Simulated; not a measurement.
# SeSi2Ir2, PBEsol with spin-orbit coupling: a self-consistent calculation at fixed positions

Program: an electronic-structure code (development build), plane waves with its own PAW datasets. The cell is a known structure type with other elements put in, at an estimated volume. It was generated, and needn't be a real material.

## Input

Lengths are in Å, energies in eV and positions fractional. Keys for the starting density, mixing and convergence are left out.

```yaml
crystal:
  lattice:
    - [0.0, 3.993777, 0.0]
    - [3.993777, 0.0, 0.0]
    - [1.996889, 1.996889, -4.95448]
  atoms:
    - { symbol: Se, position: [0.0, 0.0, 0.0] }
    - { symbol: Si, position: [0.3739, 0.3739, 0.2522] }
    - { symbol: Si, position: [0.6261, 0.6261, 0.7478] }
    - { symbol: Ir, position: [0.75, 0.25, 0.5] }
    - { symbol: Ir, position: [0.25, 0.75, 0.5] }
kpoints:
  mp_grid: { grid: [5, 5, 4], shift: [0.0, 0.0, 0.5] }
magnetization:
  noncollinear: true
  spin_orbit: true
scf:
  occupations: { method: fermi_dirac }
hamiltonian:
  pseudopotentials: { kind: paw_fr }
  xc: pbesol
basis:
  ecutwfc: 420
```

## Result

- Free energy: -30328.6839 eV per cell, -6065.7368 eV per atom (its zero depends on the PAW datasets)
- Energy extrapolated to zero smearing: -30328.6482 eV per cell
- Valence electrons: 58
- k-points at the start of the run: 30
- Spin: spinor wavefunctions, with every site's spin moment under 0.01 μB

Electrons near each atom are the smooth valence density's integral over a sphere (radii in Å: Se 1.40, Si 1.40, Ir 1.40). The spheres may overlap, only waves up to 11 Å⁻¹ are summed, and the values aren't ionic charges.

| Atom | Electrons |
|---|---|
| Se 1 | 14.70 |
| Si 2 | 4.12 |
| Si 3 | 4.12 |
| Ir 4 | 16.37 |
| Ir 5 | 16.37 |

Long-wave Fourier components of the smooth valence density, as its integral over the cell times exp(-iG·r), in electrons:

| h k l | d, Å | Re | Im |
|---|---|---|---|
| 0 0 1 | 4.955 | -14.0 | 0.00 |
| 1 0 0 | 3.704 | 9.74 | 0.00 |
| 0 1 0 | 3.704 | 9.74 | 0.00 |
| 0 1 1 | 3.704 | 9.74 | 0.00 |
| 1 0 1 | 3.704 | 9.74 | 0.00 |
| 1 1 1 | 2.824 | -6.62 | 0.00 |
| 1 -1 0 | 2.824 | -6.62 | 0.00 |
| 0 1 2 | 2.545 | 10.5 | 0.00 |
| 0 1 -1 | 2.545 | 10.5 | 0.00 |
| 1 0 2 | 2.545 | 10.5 | 0.00 |
| 1 0 -1 | 2.545 | 10.5 | 0.00 |
| 0 0 2 | 2.477 | 24.5 | 0.00 |
| 1 1 0 | 2.454 | 25.0 | 0.00 |
| 1 1 2 | 2.454 | 25.0 | 0.00 |

This state isn't known to be the ground state.
